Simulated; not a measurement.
# Eu2Ir2In8, PBE: a self-consistent calculation at fixed positions

Program: an electronic-structure code (development build), plane waves with its own PAW datasets. The cell is disordered. It was generated, and needn't be a real material.

## Input

Lengths are in Å, energies in eV and positions fractional. Keys for the starting density, mixing and convergence are left out.

```yaml
crystal:
  lattice:
    - [6.170211, -0.588415, 0.777338]
    - [0.144924, 7.734945, -0.702507]
    - [0.203801, 0.626523, 6.159254]
  atoms:
    - { symbol: Eu, position: [0.913159, 0.323165, 0.608787] }
    - { symbol: Eu, position: [0.571064, 0.611648, 0.447166] }
    - { symbol: Ir, position: [0.576592, 0.235005, 0.269653] }
    - { symbol: Ir, position: [0.149023, 0.758583, 0.676319] }
    - { symbol: In, position: [0.375204, 0.281968, 0.732522] }
    - { symbol: In, position: [0.039963, 0.765763, 0.251613] }
    - { symbol: In, position: [0.153262, 0.14362, 0.183206] }
    - { symbol: In, position: [0.468101, 0.90226, 0.126773] }
    - { symbol: In, position: [0.301378, 0.511864, 0.071242] }
    - { symbol: In, position: [0.584389, 0.990902, 0.606773] }
    - { symbol: In, position: [0.767771, 0.626844, 0.946155] }
    - { symbol: In, position: [0.885001, 0.986918, 0.902948] }
kpoints:
  mp_grid: { grid: [3, 3, 3], shift: [0.5, 0.0, 0.5] }
magnetization:
  spin_polarized: false
scf:
  occupations: { method: fermi_dirac }
  lower_state_search: "off"
hamiltonian:
  pseudopotentials: { kind: paw }
  xc: pbe
basis:
  ecutwfc: 420
```

## Result

- Free energy: -86170.7357 eV per cell, -7180.8946 eV per atom (its zero depends on the PAW datasets)
- Energy extrapolated to zero smearing: -86169.8471 eV per cell
- Valence electrons: 172
- k-points at the start of the run: 14
- Spin: not polarised

Electrons near each atom are the smooth valence density's integral over a sphere (radii in Å: Eu 1.40, Ir 1.40, In 1.40). The spheres may overlap, only waves up to 11 Å⁻¹ are summed, and the values aren't ionic charges.

| Atom | Electrons |
|---|---|
| Eu 1 | 14.77 |
| Eu 2 | 14.83 |
| Ir 3 | 15.73 |
| Ir 4 | 15.70 |
| In 5 | 11.56 |
| In 6 | 11.60 |
| In 7 | 11.55 |
| In 8 | 11.60 |
| In 9 | 11.52 |
| In 10 | 11.56 |
| In 11 | 11.57 |
| In 12 | 11.62 |

Long-wave Fourier components of the smooth valence density, as its integral over the cell times exp(-iG·r), in electrons:

| h k l | d, Å | Re | Im |
|---|---|---|---|
| 0 1 0 | 7.737 | 3.13 | 4.91 |
| 1 0 0 | 6.154 | -10.3 | 0.10 |
| 0 0 1 | 6.125 | -1.34 | -3.09 |
| 1 -1 0 | 5.041 | 0.04 | -8.59 |
| 0 1 1 | 4.861 | 4.92 | 4.73 |
| 0 1 -1 | 4.746 | 8.05 | 7.82 |
| 1 0 1 | 4.704 | 2.48 | 7.53 |
| 1 1 0 | 4.620 | 4.95 | 11.1 |
| 1 -1 1 | 4.111 | 10.6 | -2.91 |
| 1 0 -1 | 4.052 | 12.0 | -21.8 |
| 1 1 1 | 3.934 | -11.1 | 7.03 |
| 0 2 0 | 3.868 | -18.9 | -6.17 |
| 1 -1 -1 | 3.705 | 26.0 | 6.56 |
| 1 1 -1 | 3.483 | -3.65 | 11.9 |

This state isn't known to be the ground state.
